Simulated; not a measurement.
# GdCdAu, PBE: a self-consistent calculation at fixed positions

Program: an electronic-structure code (development build), plane waves with its own PAW datasets. The cell is disordered. It was generated, and needn't be a real material.

## Input

Lengths are in Å, energies in eV and positions fractional. Keys for the starting density, mixing and convergence are left out.

```yaml
crystal:
  lattice:
    - [4.628094, 0.491585, -0.425407]
    - [0.488266, 4.700383, 0.881812]
    - [-1.02595, 0.396281, 3.895533]
  atoms:
    - { symbol: Gd, position: [0.383476, 0.931614, 0.950964] }
    - { symbol: Cd, position: [0.09036, 0.590225, 0.435558] }
    - { symbol: Au, position: [0.666988, 0.272458, 0.460972] }
kpoints:
  mp_grid: { grid: [4, 4, 5], shift: [0.0, 0.5, 0.5] }
magnetization:
  spin_polarized: false
scf:
  occupations: { method: fermi_dirac }
  lower_state_search: "off"
hamiltonian:
  pseudopotentials: { kind: paw }
  xc: pbe
basis:
  ecutwfc: 420
```

## Result

- Free energy: -30729.9509 eV per cell, -10243.3170 eV per atom (its zero depends on the PAW datasets)
- Energy extrapolated to zero smearing: -30729.4972 eV per cell
- Valence electrons: 57
- k-points at the start of the run: 40
- Spin: not polarised

Electrons near each atom are the smooth valence density's integral over a sphere (radii in Å: Gd 1.40, Cd 1.40, Au 1.40). The spheres may overlap, only waves up to 11 Å⁻¹ are summed, and the values aren't ionic charges.

| Atom | Electrons |
|---|---|
| Gd 1 | 15.85 |
| Cd 2 | 18.85 |
| Au 3 | 17.86 |

Long-wave Fourier components of the smooth valence density, as its integral over the cell times exp(-iG·r), in electrons:

| h k l | d, Å | Re | Im |
|---|---|---|---|
| 0 1 0 | 4.455 | -3.62 | -0.50 |
| 1 0 0 | 4.222 | -3.60 | -4.68 |
| 1 1 0 | 3.642 | 1.44 | 7.58 |
| 0 0 1 | 3.607 | -15.4 | -5.54 |
| 1 0 -1 | 3.506 | -15.5 | -5.39 |
| 0 1 1 | 3.411 | 21.6 | 18.3 |
| 1 -1 -1 | 2.869 | 12.0 | -0.52 |
| 1 -1 0 | 2.696 | -29.9 | -9.34 |
| 1 1 -1 | 2.655 | -16.1 | -20.8 |
| 1 1 1 | 2.480 | -0.01 | -22.1 |
| 0 1 -1 | 2.436 | 18.5 | 0.30 |
| 1 0 1 | 2.327 | -8.78 | -11.6 |
| 1 2 0 | 2.262 | 0.79 | -26.6 |
| 0 2 1 | 2.260 | 3.69 | 14.1 |

This state isn't known to be the ground state.
